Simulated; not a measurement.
# F6Pt, r2SCAN: a self-consistent calculation at fixed positions

Program: an electronic-structure code (development build), plane waves with its own PAW datasets. The cell is a crystal's, with a point defect. It was generated, and needn't be a real material.

## Input

Lengths are in Å, energies in eV and positions fractional. Keys for the starting density, mixing and convergence are left out.

```yaml
crystal:
  lattice:
    - [4.972309, 0.071619, 0.1224]
    - [-2.424131, 4.241793, -0.146607]
    - [-2.352266, 1.29884, 4.50853]
  atoms:
    - { symbol: F, position: [0.241351, 0.13515, 0.741431] }
    - { symbol: F, position: [0.877816, 0.373952, 0.754822] }
    - { symbol: F, position: [0.618186, 0.758779, 0.744587] }
    - { symbol: F, position: [0.752126, 0.88171, 0.235246] }
    - { symbol: F, position: [0.108217, 0.624641, 0.245344] }
    - { symbol: F, position: [0.37339, 0.246159, 0.243021] }
    - { symbol: Pt, position: [0.007444, 0.01193, 0.990142] }
kpoints:
  mp_grid: { grid: [4, 4, 4], shift: [0.5, 0.0, 0.0] }
magnetization:
  spin_polarized: false
scf:
  occupations: { method: gaussian, width: 0.0264 }
  lower_state_search: "off"
hamiltonian:
  pseudopotentials: { kind: paw }
  xc: r2scan
basis:
  ecutwfc: 500
```

## Result

- Free energy: -17385.8122 eV per cell, -2483.6875 eV per atom (its zero depends on the PAW datasets)
- Energy extrapolated to zero smearing: -17385.8094 eV per cell
- Valence electrons: 60
- k-points at the start of the run: 32
- Spin: not polarised

Electrons near each atom are the smooth valence density's integral over a sphere (radii in Å: F 0.96, Pt 1.40). The spheres may overlap, only waves up to 11 Å⁻¹ are summed, and the values aren't ionic charges.

| Atom | Electrons |
|---|---|
| F 1 | 6.67 |
| F 2 | 6.62 |
| F 3 | 6.60 |
| F 4 | 6.64 |
| F 5 | 6.59 |
| F 6 | 6.63 |
| Pt 7 | 17.63 |

Long-wave Fourier components of the smooth valence density, as the integral over the cell of the density times exp(-iG·r), in electrons:

| h k l | d, Å | Re | Im |
|---|---|---|---|
| 0 0 1 | 4.591 | 14.3 | 0.85 |
| 1 0 0 | 4.177 | 13.8 | -0.40 |
| 0 1 0 | 4.130 | 13.3 | -1.43 |
| 1 -1 -1 | 3.981 | 14.2 | -0.39 |
| 1 -1 0 | 3.716 | 16.9 | 0.87 |
| 1 0 -1 | 3.641 | 16.4 | -0.42 |
| 0 1 1 | 3.567 | 16.7 | -0.23 |
| 0 1 -1 | 2.736 | 5.08 | -1.01 |
| 1 0 1 | 2.731 | 6.06 | 0.34 |
| 1 -1 -2 | 2.594 | 4.83 | 0.31 |
| 1 1 0 | 2.504 | -5.51 | -0.95 |
| 2 -1 -1 | 2.483 | -5.57 | -1.38 |
| 1 -2 -1 | 2.439 | -3.73 | 0.03 |
| 1 -1 1 | 2.379 | 6.76 | 1.08 |

This state isn't known to be the ground state.
